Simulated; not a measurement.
# VSe2Pr, PBE +U: a self-consistent calculation at fixed positions

Program: an electronic-structure code (development build), plane waves with its own PAW datasets. The cell is a known structure type with other elements put in, then strained and with its atoms displaced. It was generated, and needn't be a real material.

## Input

Lengths are in Å, energies in eV and positions fractional. Keys for the starting density, mixing and convergence are left out.

```yaml
crystal:
  lattice:
    - [1.8249, 3.144115, 0.02922]
    - [-1.810792, 3.135969, 0.022675]
    - [0.009003, -2.030618, 7.657323]
  atoms:
    - { symbol: V, position: [0.995011, 0.002835, 0.000855], spin: 2.0 }
    - { symbol: Se, position: [0.623914, 0.603541, 0.832103] }
    - { symbol: Pr, position: [0.829127, 0.82145, 0.4933], spin: -2.0 }
    - { symbol: Se, position: [0.381088, 0.404325, 0.196989] }
kpoints:
  mp_grid: { grid: [6, 6, 3], shift: [0.0, 0.0, 0.5] }
magnetization:
  spin_polarized: true
scf:
  occupations: { method: fermi_dirac }
hamiltonian:
  pseudopotentials: { kind: paw }
  xc: pbe
  hubbard:
    sites:
      - { species: Pr, l: f, u_eff: 3.67 }
      - { species: V, l: d, u_eff: 1.8 }
    projectors: all-electron-ortho-atomic
basis:
  ecutwfc: 420
```

## Result

- Free energy: -20787.0161 eV per cell, -5196.7540 eV per atom (its zero depends on the PAW datasets)
- Energy extrapolated to zero smearing: -20786.9887 eV per cell
- Valence electrons: 58
- k-points at the start of the run: 56
- Spin: collinear
- Total spin moment of the cell: about 0.0 μB

Electrons near each atom are the smooth valence density's integral over a sphere (radii in Å: V 1.40, Se 1.40, Pr 1.40). The spheres may overlap, only waves up to 11 Å⁻¹ are summed, and the values aren't ionic charges. The spin moments are the program's own, from other spheres that don't overlap.

| Atom | Electrons | Spin moment, μB |
|---|---|---|
| V 1 | 12.31 | 2.23 |
| Se 2 | 15.26 | -0.04 |
| Pr 3 | 10.41 | -2.27 |
| Se 4 | 15.23 | -0.01 |

Long-wave Fourier components of the smooth valence density, as its integral over the cell times exp(-iG·r), in electrons:

| h k l | d, Å | Re | Im |
|---|---|---|---|
| 0 0 1 | 7.674 | 13.2 | -1.66 |
| 0 0 2 | 3.837 | 0.87 | 3.60 |
| 1 0 0 | 3.128 | -4.79 | 5.68 |
| 0 1 0 | 3.114 | -7.00 | 5.55 |
| 1 1 -1 | 3.104 | -6.56 | -5.62 |
| 1 1 0 | 3.042 | 9.15 | 4.53 |
| 1 0 -1 | 3.032 | 12.8 | -3.96 |
| 0 1 -1 | 3.026 | 10.2 | -4.76 |
| 1 0 1 | 2.778 | -13.4 | -2.16 |
| 0 1 1 | 2.763 | -11.8 | -2.59 |
| 1 1 -2 | 2.737 | -12.0 | 1.81 |
| 1 1 1 | 2.614 | 29.3 | -5.97 |
| 0 1 -2 | 2.588 | 28.6 | 6.73 |
| 1 0 -2 | 2.588 | 29.1 | 7.22 |

This state isn't known to be the ground state. An open f shell has many self-consistent states, and a run often ends in a higher one.
